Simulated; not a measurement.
# TlGa, HSE06: a self-consistent calculation at fixed positions

Program: an electronic-structure code (development build), plane waves with its own PAW datasets. The cell is a known structure type with other elements put in, at an estimated volume. It was generated, and needn't be a real material.

## Input

Lengths are in Å, energies in eV and positions fractional. Keys for the starting density, mixing and convergence are left out.

```yaml
crystal:
  lattice:
    - [0.0, 2.8653, 2.8653]
    - [2.8653, 0.0, 2.8653]
    - [2.8653, 2.8653, 0.0]
  atoms:
    - { symbol: Tl, position: [0.0, 0.0, 0.0] }
    - { symbol: Ga, position: [0.5, 0.5, 0.5] }
kpoints:
  mp_grid: { grid: [3, 3, 3], shift: [0, 0, 0] }
magnetization:
  spin_polarized: false
scf:
  occupations: { method: fermi_dirac }
hamiltonian:
  pseudopotentials: { kind: paw }
  xc: hse06
basis:
  ecutwfc: 420
```

## Result

The hybrid ran on the mesh above. Its free energy and density were then corrected to a 5×5×5 mesh, by adding the change that a PBE run showed between the two meshes.

- Free energy: -15230.6283 eV per cell, -7615.3142 eV per atom (its zero depends on the PAW datasets)
- Valence electrons: 26
- k-points at the start of the run: 4
- Spin: not polarised

Electrons near each atom are the smooth valence density's integral over a sphere (radii in Å: Tl 1.40, Ga 1.40). The spheres may overlap, only waves up to 11 Å⁻¹ are summed, and the values aren't ionic charges.

| Atom | Electrons |
|---|---|
| Tl 1 | 11.31 |
| Ga 2 | 11.88 |

Long-wave Fourier components of the smooth valence density, as its integral over the cell times exp(-iG·r), in electrons:

| h k l | d, Å | Re | Im |
|---|---|---|---|
| 0 0 1 | 3.309 | -1.90 | 0.00 |
| 0 1 0 | 3.309 | -1.90 | 0.00 |
| 1 0 0 | 3.309 | -1.90 | 0.00 |
| 1 1 1 | 3.309 | -1.90 | 0.00 |
| 0 1 1 | 2.865 | 15.4 | 0.00 |
| 1 0 1 | 2.865 | 15.4 | 0.00 |
| 1 1 0 | 2.865 | 15.4 | 0.00 |
| 0 1 -1 | 2.026 | 10.9 | 0.00 |
| 1 0 -1 | 2.026 | 10.9 | 0.00 |
| 1 1 2 | 2.026 | 10.9 | 0.00 |
| 1 2 1 | 2.026 | 10.9 | 0.00 |
| 1 -1 0 | 2.026 | 10.9 | 0.00 |
| 2 1 1 | 2.026 | 10.9 | 0.00 |
| 0 1 2 | 1.728 | -3.38 | 0.00 |

This state isn't known to be the ground state.
